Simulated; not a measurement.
# Ru3, r2SCAN: a self-consistent calculation at fixed positions

Program: an electronic-structure code (development build), plane waves with its own PAW datasets. The system is an isolated atom, molecule or cluster in a periodic box.

## Input

Lengths are in Å, energies in eV and positions fractional. Keys for the starting density, mixing and convergence are left out.

```yaml
crystal:
  lattice:
    - [11.734181, 0.0, 0.0]
    - [0.0, 10.635005, 0.0]
    - [0.0, 0.0, 11.04126]
  atoms:
    - { symbol: Ru, position: [0.391702595, 0.567813138, 0.416284841] }
    - { symbol: Ru, position: [0.608297405, 0.533658078, 0.430693513] }
    - { symbol: Ru, position: [0.464434552, 0.432186862, 0.583715159] }
kpoints:
  mp_grid: { grid: [1, 1, 1], shift: [0.0, 0.0, 0.0] }
magnetization:
  spin_polarized: false
scf:
  occupations: { method: fermi_dirac }
  lower_state_search: "off"
hamiltonian:
  pseudopotentials: { kind: paw }
  xc: r2scan
basis:
  ecutwfc: 500
```

## Result

- Free energy: -17656.0096 eV per cell, -5885.3365 eV per atom (its zero depends on the PAW datasets)
- Energy extrapolated to zero smearing: -17655.7307 eV per cell
- Valence electrons: 48
- k-points at the start of the run: 1
- Spin: not polarised

Electrons near each atom are the smooth valence density's integral over a sphere (radii in Å: Ru 1.40). The spheres may overlap, only waves up to 11 Å⁻¹ are summed, and the values aren't ionic charges.

| Atom | Electrons |
|---|---|
| Ru 1 | 14.75 |
| Ru 2 | 14.70 |
| Ru 3 | 14.73 |

Long-wave Fourier components of the smooth valence density, as its integral over the cell times exp(-iG·r), in electrons:

| h k l | d, Å | Re | Im |
|---|---|---|---|
| 1 0 0 | 11.734 | -39.2 | -3.40 |
| 0 0 1 | 11.041 | -40.5 | -6.45 |
| 0 1 0 | 10.635 | -42.8 | 3.20 |
| 1 0 1 | 8.041 | 33.9 | 5.97 |
| 1 0 -1 | 8.041 | 32.2 | -1.03 |
| 1 1 0 | 7.880 | 35.4 | 1.09 |
| 1 -1 0 | 7.880 | 34.3 | 3.67 |
| 0 1 1 | 7.660 | 43.2 | 3.24 |
| 0 1 -1 | 7.660 | 29.1 | -8.76 |
| 1 1 1 | 6.414 | -36.7 | -5.45 |
| 1 1 -1 | 6.414 | -22.9 | 4.45 |
| 1 -1 1 | 6.414 | -24.2 | -4.50 |
| 1 -1 -1 | 6.414 | -34.0 | -1.07 |
| 2 0 0 | 5.867 | 18.7 | 5.88 |

This state isn't known to be the ground state.
